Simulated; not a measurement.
# Yb2BiAu2, HSE06: a self-consistent calculation at fixed positions

Program: an electronic-structure code (development build), plane waves with its own PAW datasets. The cell is a crystal's, with a point defect. It was generated, and needn't be a real material.

## Input

Lengths are in Å, energies in eV and positions fractional. Keys for the starting density, mixing and convergence are left out.

```yaml
crystal:
  lattice:
    - [-3.440264, -0.002018, 3.461113]
    - [3.426054, -0.01599, 3.446904]
    - [-0.013972, 6.867989, -0.018008]
  atoms:
    - { symbol: Yb, position: [0.99231, 0.485895, 0.260868] }
    - { symbol: Yb, position: [0.506096, 0.966222, 0.734629] }
    - { symbol: Bi, position: [0.51084, 0.495501, 0.00528] }
    - { symbol: Au, position: [0.977766, 0.009138, 0.007038] }
    - { symbol: Au, position: [0.496638, 0.486916, 0.490091] }
kpoints:
  mp_grid: { grid: [2, 2, 2], shift: [0, 0, 0] }
magnetization:
  spin_polarized: false
scf:
  occupations: { method: fermi_dirac }
hamiltonian:
  pseudopotentials: { kind: paw }
  xc: hse06
basis:
  ecutwfc: 420
```

## Result

The hybrid ran on the mesh above. Its free energy and density were then corrected to a 4×4×3 mesh, by adding the change that a PBE run showed between the two meshes.

- Free energy: -66293.4952 eV per cell, -13258.6990 eV per atom (its zero depends on the PAW datasets)
- Valence electrons: 101
- k-points at the start of the run: 8
- Spin: not polarised

Electrons near each atom are the smooth valence density's integral over a sphere (radii in Å: Yb 1.40, Bi 1.40, Au 1.40). The spheres may overlap, only waves up to 11 Å⁻¹ are summed, and the values aren't ionic charges.

| Atom | Electrons |
|---|---|
| Yb 1 | 22.16 |
| Yb 2 | 22.12 |
| Bi 3 | 12.94 |
| Au 4 | 17.82 |
| Au 5 | 17.89 |

Long-wave Fourier components of the smooth valence density, as its integral over the cell times exp(-iG·r), in electrons:

| h k l | d, Å | Re | Im |
|---|---|---|---|
| 0 0 1 | 6.868 | 9.64 | -2.34 |
| 1 0 0 | 4.880 | -11.8 | 4.40 |
| 0 1 0 | 4.860 | -11.9 | -0.05 |
| 1 0 -1 | 3.979 | 18.7 | 39.9 |
| 0 1 -1 | 3.979 | 23.7 | -37.9 |
| 1 0 1 | 3.977 | 19.2 | -34.1 |
| 0 1 1 | 3.955 | 12.2 | 37.4 |
| 1 1 0 | 3.454 | 0.01 | -3.47 |
| 0 0 2 | 3.434 | -0.03 | -1.13 |
| 1 -1 0 | 3.433 | -0.10 | 6.04 |
| 1 1 -1 | 3.092 | 10.1 | 1.27 |
| 1 1 1 | 3.079 | 11.5 | -1.53 |
| 1 -1 1 | 3.076 | 7.06 | 0.88 |
| 1 -1 -1 | 3.066 | 13.9 | 2.83 |

This state isn't known to be the ground state.
